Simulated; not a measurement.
# P8Pb8, BLYP: a self-consistent calculation at fixed positions

Program: an electronic-structure code (development build), plane waves with its own PAW datasets. The cell is a slab in vacuum. It was generated, and needn't be a real material.

## Input

Lengths are in Å, energies in eV and positions fractional. Keys for the starting density, mixing and convergence are left out.

```yaml
crystal:
  lattice:
    - [12.815606, 0.0, 0.0]
    - [-0.190317, 6.903666, 0.0]
    - [0.0, 0.0, 22.16723338]
  atoms:
    - { symbol: P, position: [0.402113, 0.292406, 0.45339679] }
    - { symbol: P, position: [0.090038, 0.779031, 0.38344884] }
    - { symbol: P, position: [0.549615, 0.752934, 0.54690911] }
    - { symbol: P, position: [0.872526, 0.252894, 0.61655116] }
    - { symbol: Pb, position: [0.347586, 0.79869, 0.41430667] }
    - { symbol: Pb, position: [0.127767, 0.308262, 0.42382273] }
    - { symbol: Pb, position: [0.607169, 0.229174, 0.57932732] }
    - { symbol: Pb, position: [0.82456, 0.749237, 0.58019863] }
    - { symbol: Pb, position: [0.314105, 0.391946, 0.60809271] }
    - { symbol: Pb, position: [0.099236, 0.890431, 0.54735412] }
    - { symbol: Pb, position: [0.637093, 0.627923, 0.39166241] }
    - { symbol: Pb, position: [0.846375, 0.127543, 0.45829434] }
    - { symbol: P, position: [0.583096, 0.119558, 0.41192868] }
    - { symbol: P, position: [0.882518, 0.631111, 0.41693687] }
    - { symbol: P, position: [0.376872, 0.877408, 0.58008474] }
    - { symbol: P, position: [0.054968, 0.398001, 0.5772959] }
kpoints:
  mp_grid: { grid: [2, 3, 1], shift: [0.0, 0.0, 0.0] }
magnetization:
  spin_polarized: false
scf:
  occupations: { method: fermi_dirac }
  lower_state_search: "off"
hamiltonian:
  pseudopotentials: { kind: paw }
  xc: blyp
efield:
  axis: 3
  dipole_correction: true
  amplitude: -0.256
basis:
  ecutwfc: 420
```

## Result

- Free energy: -101542.6044 eV per cell, -6346.4128 eV per atom (its zero depends on the PAW datasets)
- Energy extrapolated to zero smearing: -101542.3773 eV per cell
- Valence electrons: 152
- k-points at the start of the run: 4
- Spin: not polarised

Electrons near each atom are the smooth valence density's integral over a sphere (radii in Å: P 1.39, Pb 1.40). The spheres may overlap, only waves up to 11 Å⁻¹ are summed, and the values aren't ionic charges.

| Atom | Electrons |
|---|---|
| P 1 | 3.88 |
| P 2 | 3.87 |
| P 3 | 3.97 |
| P 4 | 3.92 |
| Pb 5 | 11.74 |
| Pb 6 | 11.76 |
| Pb 7 | 11.75 |
| Pb 8 | 11.78 |
| Pb 9 | 11.77 |
| Pb 10 | 11.77 |
| Pb 11 | 11.76 |
| Pb 12 | 11.77 |
| P 13 | 3.88 |
| P 14 | 3.89 |
| P 15 | 3.97 |
| P 16 | 3.94 |

Long-wave Fourier components of the smooth valence density, as its integral over the cell times exp(-iG·r), in electrons:

| h k l | d, Å | Re | Im |
|---|---|---|---|
| 0 0 1 | 22.167 | -130 | 0.11 |
| 1 0 0 | 12.811 | 1.22 | 0.99 |
| 1 0 1 | 11.092 | -3.09 | -0.02 |
| 1 0 -1 | 11.092 | -2.01 | -2.32 |
| 0 0 2 | 11.084 | 74.2 | -0.41 |
| 1 0 2 | 8.382 | 7.80 | 0.16 |
| 1 0 -2 | 8.382 | 4.05 | 3.11 |
| 0 0 3 | 7.389 | -9.02 | 0.98 |
| 0 1 0 | 6.904 | 0.33 | 1.10 |
| 0 1 1 | 6.591 | 5.99 | -0.15 |
| 0 1 -1 | 6.591 | -12.2 | -0.61 |
| 2 0 0 | 6.405 | -7.11 | -2.02 |
| 1 0 3 | 6.401 | -13.6 | -1.48 |
| 1 0 -3 | 6.401 | -5.76 | -2.87 |

This state isn't known to be the ground state.
